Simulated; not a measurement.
# Se2Lu2F2, a composed functional: a self-consistent calculation at fixed positions

Program: an electronic-structure code (development build), plane waves with its own PAW datasets. The cell is a known structure type with other elements put in, at an estimated volume, with no exact symmetry. It was generated, and needn't be a real material.

## Input

Lengths are in Å, energies in eV and positions fractional. Keys for the starting density, mixing and convergence are left out.

```yaml
crystal:
  lattice:
    - [4.07517419, -0.01705314, 0.03523668]
    - [-2.05235489, 3.60717829, 0.05346532]
    - [-1.96972677, 1.37761581, 8.17355656]
  atoms:
    - { symbol: Se, position: [0.419334, 0.629232, 0.161967] }
    - { symbol: Se, position: [0.568211, 0.406175, 0.803749] }
    - { symbol: Lu, position: [0.458906, 0.418377, 0.505497] }
    - { symbol: F, position: [0.161958, 0.929963, 0.441997] }
    - { symbol: F, position: [0.861366, 0.135181, 0.514424] }
    - { symbol: Lu, position: [0.969481, 0.927351, 0.030876] }
kpoints:
  mp_grid: { grid: [5, 5, 3], shift: [0.5, 0.0, 0.0] }
magnetization:
  spin_polarized: false
scf:
  occupations: { method: methfessel_paxton, width: 0.027 }
  lower_state_search: "off"
hamiltonian:
  pseudopotentials: { kind: paw }
  xc:
    exchange: { pbe: { weight: 1.0, kappa: 0.796, mu: 0.1016 } }
    correlation: pbesol
basis:
  ecutwfc: 420
```

## Result

- Free energy: -41587.2721 eV per cell, -6931.2120 eV per atom (its zero depends on the PAW datasets)
- Energy extrapolated to zero smearing: -41587.2721 eV per cell
- Valence electrons: 96
- k-points at the start of the run: 38
- Spin: not polarised

Electrons near each atom are the smooth valence density's integral over a sphere (radii in Å: Se 1.40, Lu 1.40, F 0.96). The spheres may overlap, only waves up to 11 Å⁻¹ are summed, and the values aren't ionic charges.

| Atom | Electrons |
|---|---|
| Se 1 | 15.41 |
| Se 2 | 15.15 |
| Lu 3 | 23.19 |
| F 4 | 6.77 |
| F 5 | 6.72 |
| Lu 6 | 23.01 |

Long-wave Fourier components of the smooth valence density, as its integral over the cell times exp(-iG·r), in electrons:

| h k l | d, Å | Re | Im |
|---|---|---|---|
| 0 0 1 | 8.162 | -0.57 | -4.02 |
| 0 0 2 | 4.081 | 32.9 | -9.31 |
| 0 1 0 | 3.538 | -8.56 | -0.81 |
| 1 -1 -1 | 3.524 | -12.7 | 2.06 |
| 1 0 0 | 3.513 | -14.3 | -2.53 |
| 0 1 1 | 3.489 | 32.9 | 13.9 |
| 1 -1 0 | 3.413 | 44.5 | -8.04 |
| 1 0 -1 | 3.362 | 30.4 | 13.0 |
| 1 0 1 | 3.107 | 8.65 | 0.75 |
| 1 -1 -2 | 3.083 | 8.03 | 1.05 |
| 0 1 -1 | 3.047 | -0.62 | 27.4 |
| 0 1 2 | 2.956 | 27.8 | -3.55 |
| 1 -1 1 | 2.873 | 17.3 | 2.21 |
| 1 0 -2 | 2.818 | 18.5 | -0.30 |

This state isn't known to be the ground state.
